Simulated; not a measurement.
# ReI2, PBE: a self-consistent calculation at fixed positions

Program: an electronic-structure code (development build), plane waves with its own PAW datasets. The cell is a known structure type with other elements put in, then strained and with its atoms displaced. It was generated, and needn't be a real material.

## Input

Lengths are in Å, energies in eV and positions fractional. Keys for the starting density, mixing and convergence are left out.

```yaml
crystal:
  lattice:
    - [4.309912, -0.001221, -0.011409]
    - [-2.156014, 3.740134, 0.001867]
    - [-2.172781, 1.240329, 6.623246]
  atoms:
    - { symbol: Re, position: [0.959276, 0.089423, 0.960115] }
    - { symbol: I, position: [0.23751, 0.792495, 0.734032] }
    - { symbol: I, position: [0.790375, 0.330285, 0.253886] }
kpoints:
  mp_grid: { grid: [5, 5, 3], shift: [0.0, 0.5, 0.0] }
magnetization:
  spin_polarized: false
scf:
  occupations: { method: fermi_dirac }
  lower_state_search: "off"
hamiltonian:
  pseudopotentials: { kind: paw }
  xc: pbe
basis:
  ecutwfc: 420
```

## Result

- Free energy: -25890.5459 eV per cell, -8630.1820 eV per atom (its zero depends on the PAW datasets)
- Energy extrapolated to zero smearing: -25890.4499 eV per cell
- Valence electrons: 49
- k-points at the start of the run: 38
- Spin: not polarised

Electrons near each atom are the smooth valence density's integral over a sphere (radii in Å: Re 1.40, I 1.40). The spheres may overlap, only waves up to 11 Å⁻¹ are summed, and the values aren't ionic charges.

| Atom | Electrons |
|---|---|
| Re 1 | 13.16 |
| I 2 | 15.02 |
| I 3 | 14.99 |

Long-wave Fourier components of the smooth valence density, as its integral over the cell times exp(-iG·r), in electrons:

| h k l | d, Å | Re | Im |
|---|---|---|---|
| 0 0 1 | 6.619 | 10.8 | 3.13 |
| 0 1 0 | 3.676 | 5.73 | -4.25 |
| 1 -1 -1 | 3.673 | 8.63 | 5.34 |
| 1 0 0 | 3.665 | 13.3 | 2.20 |
| 1 0 -1 | 3.501 | -12.9 | 2.89 |
| 0 1 1 | 3.497 | -12.0 | 4.72 |
| 1 -1 0 | 3.492 | -15.3 | 0.31 |
| 0 0 2 | 3.309 | -13.7 | 2.78 |
| 0 1 -1 | 2.990 | 23.7 | -14.1 |
| 1 -1 -2 | 2.990 | 27.2 | 6.94 |
| 1 0 1 | 2.976 | 26.4 | 3.04 |
| 1 0 -2 | 2.728 | 6.35 | -1.69 |
| 0 1 2 | 2.720 | 11.6 | -1.75 |
| 1 -1 1 | 2.716 | 5.32 | 7.10 |

This state isn't known to be the ground state.
